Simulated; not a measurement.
# Ba3Yb4O9, a composed functional: a self-consistent calculation at fixed positions

Program: an electronic-structure code (development build), plane waves with its own PAW datasets. The cell is a known structure type with other elements put in, at an estimated volume. It was generated, and needn't be a real material.

## Input

Lengths are in Å, energies in eV and positions fractional. Keys for the starting density, mixing and convergence are left out.

```yaml
crystal:
  lattice:
    - [6.095214, 0.0, 0.0]
    - [-3.047607, 5.27861, 0.0]
    - [0.0, -3.51907, 8.375389]
  atoms:
    - { symbol: Ba, position: [0.0, 0.0, 0.0] }
    - { symbol: Ba, position: [0.1617, 0.3234, 0.4851] }
    - { symbol: Ba, position: [0.5749, 0.1498, 0.7247] }
    - { symbol: Yb, position: [0.4245, 0.849, 0.2735] }
    - { symbol: Yb, position: [0.8649, 0.7298, 0.5947] }
    - { symbol: Yb, position: [0.7371, 0.4742, 0.2113] }
    - { symbol: Yb, position: [0.2958, 0.5916, 0.8874] }
    - { symbol: O, position: [0.142, 0.131, 0.765] }
    - { symbol: O, position: [0.634, 0.776, 0.765] }
    - { symbol: O, position: [0.989, 0.623, 0.765] }
    - { symbol: O, position: [0.163, 0.752, 0.429] }
    - { symbol: O, position: [0.677, 0.84, 0.429] }
    - { symbol: O, position: [0.589, 0.266, 0.429] }
    - { symbol: O, position: [0.022, 0.433, 0.051] }
    - { symbol: O, position: [0.618, 0.64, 0.051] }
    - { symbol: O, position: [0.411, 0.029, 0.051] }
kpoints:
  mp_grid: { grid: [4, 4, 2], shift: [0.0, 0.0, 0.5] }
magnetization:
  spin_polarized: false
scf:
  occupations: { method: fermi_dirac }
  lower_state_search: "off"
hamiltonian:
  pseudopotentials: { kind: paw }
  xc:
    exchange: { pbe: { weight: 1.0, kappa: 1.044, mu: 0.2228 } }
    correlation: lyp
basis:
  ecutwfc: 420
```

## Result

- Free energy: -78178.8714 eV per cell, -4886.1795 eV per atom (its zero depends on the PAW datasets)
- Energy extrapolated to zero smearing: -78178.3957 eV per cell
- Valence electrons: 180
- k-points at the start of the run: 16
- Spin: not polarised

Electrons near each atom are the smooth valence density's integral over a sphere (radii in Å: Ba 1.40, Yb 1.40, O 0.95). The spheres may overlap, only waves up to 11 Å⁻¹ are summed, and the values aren't ionic charges.

| Atom | Electrons |
|---|---|
| Ba 1 | 7.58 |
| Ba 2 | 7.36 |
| Ba 3 | 7.41 |
| Yb 4 | 22.27 |
| Yb 5 | 22.36 |
| Yb 6 | 21.99 |
| Yb 7 | 22.14 |
| O 8 | 5.69 |
| O 9 | 5.69 |
| O 10 | 5.69 |
| O 11 | 5.67 |
| O 12 | 5.67 |
| O 13 | 5.67 |
| O 14 | 5.64 |
| O 15 | 5.64 |
| O 16 | 5.64 |

Long-wave Fourier components of the smooth valence density, as its integral over the cell times exp(-iG·r), in electrons:

| h k l | d, Å | Re | Im |
|---|---|---|---|
| 0 0 1 | 8.375 | 1.95 | -4.74 |
| 0 1 -1 | 5.166 | -10.3 | -7.77 |
| 1 0 0 | 5.166 | -10.3 | 7.77 |
| 1 -1 0 | 5.166 | -10.3 | -7.77 |
| 0 1 0 | 4.867 | -20.2 | 44.5 |
| 1 0 -1 | 4.867 | -20.2 | -44.5 |
| 1 -1 1 | 4.867 | -20.2 | 44.5 |
| 0 0 2 | 4.188 | -12.0 | 2.93 |
| 0 1 -2 | 4.041 | 4.20 | -6.22 |
| 1 0 1 | 4.041 | 4.20 | 6.22 |
| 1 -1 -1 | 4.041 | 4.20 | -6.22 |
| 1 0 -2 | 3.640 | -17.8 | 8.85 |
| 0 1 1 | 3.640 | -17.8 | -8.86 |
| 1 -1 2 | 3.640 | -17.8 | -8.85 |

This state isn't known to be the ground state.
